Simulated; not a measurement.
# LaO3Mn, HSE06: a self-consistent calculation at fixed positions

Program: an electronic-structure code (development build), plane waves with its own PAW datasets. The cell is strained, with displaced atoms. It was generated, and needn't be a real material.

## Input

Lengths are in Å, energies in eV and positions fractional. Keys for the starting density, mixing and convergence are left out.

```yaml
crystal:
  lattice:
    - [3.821305, 0.008875, 0.007351]
    - [0.008875, 3.820437, -0.008021]
    - [0.007351, -0.008021, 3.812699]
  atoms:
    - { symbol: La, position: [0.957002, 0.013076, 0.999568] }
    - { symbol: O, position: [0.498454, 0.489545, 0.005008] }
    - { symbol: O, position: [0.062297, 0.462886, 0.549855] }
    - { symbol: O, position: [0.500667, 0.977501, 0.446478] }
    - { symbol: Mn, position: [0.479214, 0.534219, 0.417993], spin: 4.5 }
kpoints:
  mp_grid: { grid: [5, 5, 5], shift: [0, 0, 0] }
magnetization:
  spin_polarized: true
scf:
  occupations: { method: fermi_dirac }
hamiltonian:
  pseudopotentials: { kind: paw }
  xc: hse06
basis:
  ecutwfc: 420
```

## Result

- Free energy: -11857.0490 eV per cell, -2371.4098 eV per atom (its zero depends on the PAW datasets)
- Energy extrapolated to zero smearing: -11857.0466 eV per cell
- Valence electrons: 44
- k-points at the start of the run: 63
- Spin: collinear
- Total spin moment of the cell: about 4.0 μB

Electrons near each atom are the smooth valence density's integral over a sphere (radii in Å: La 1.40, O 0.95, Mn 1.40). The spheres may overlap, only waves up to 11 Å⁻¹ are summed, and the values aren't ionic charges. The spin moments are the program's own, from other spheres that don't overlap.

| Atom | Electrons | Spin moment, μB |
|---|---|---|
| La 1 | 8.15 | 0.03 |
| O 2 | 5.98 | 0.07 |
| O 3 | 5.87 | 0.16 |
| O 4 | 5.88 | 0.05 |
| Mn 5 | 17.25 | 2.68 |

Long-wave Fourier components of the smooth valence density, as its integral over the cell times exp(-iG·r), in electrons:

| h k l | d, Å | Re | Im |
|---|---|---|---|
| 1 0 0 | 3.821 | -11.5 | -1.96 |
| 0 1 0 | 3.820 | -10.8 | 1.21 |
| 0 0 1 | 3.813 | -9.13 | -5.99 |
| 1 1 0 | 2.708 | 8.65 | 0.18 |
| 0 1 -1 | 2.704 | 5.71 | -4.12 |
| 1 0 1 | 2.704 | 7.40 | 11.0 |
| 1 -1 0 | 2.696 | 8.71 | 7.26 |
| 1 0 -1 | 2.694 | 7.55 | -4.04 |
| 0 1 1 | 2.693 | 8.73 | 0.15 |
| 1 1 -1 | 2.208 | 5.52 | 5.30 |
| 1 1 1 | 2.208 | 4.20 | -2.91 |
| 1 -1 1 | 2.207 | 5.49 | -8.08 |
| 1 -1 -1 | 2.195 | 3.60 | -0.69 |
| 2 0 0 | 1.911 | 15.5 | 0.39 |

This state isn't known to be the ground state.
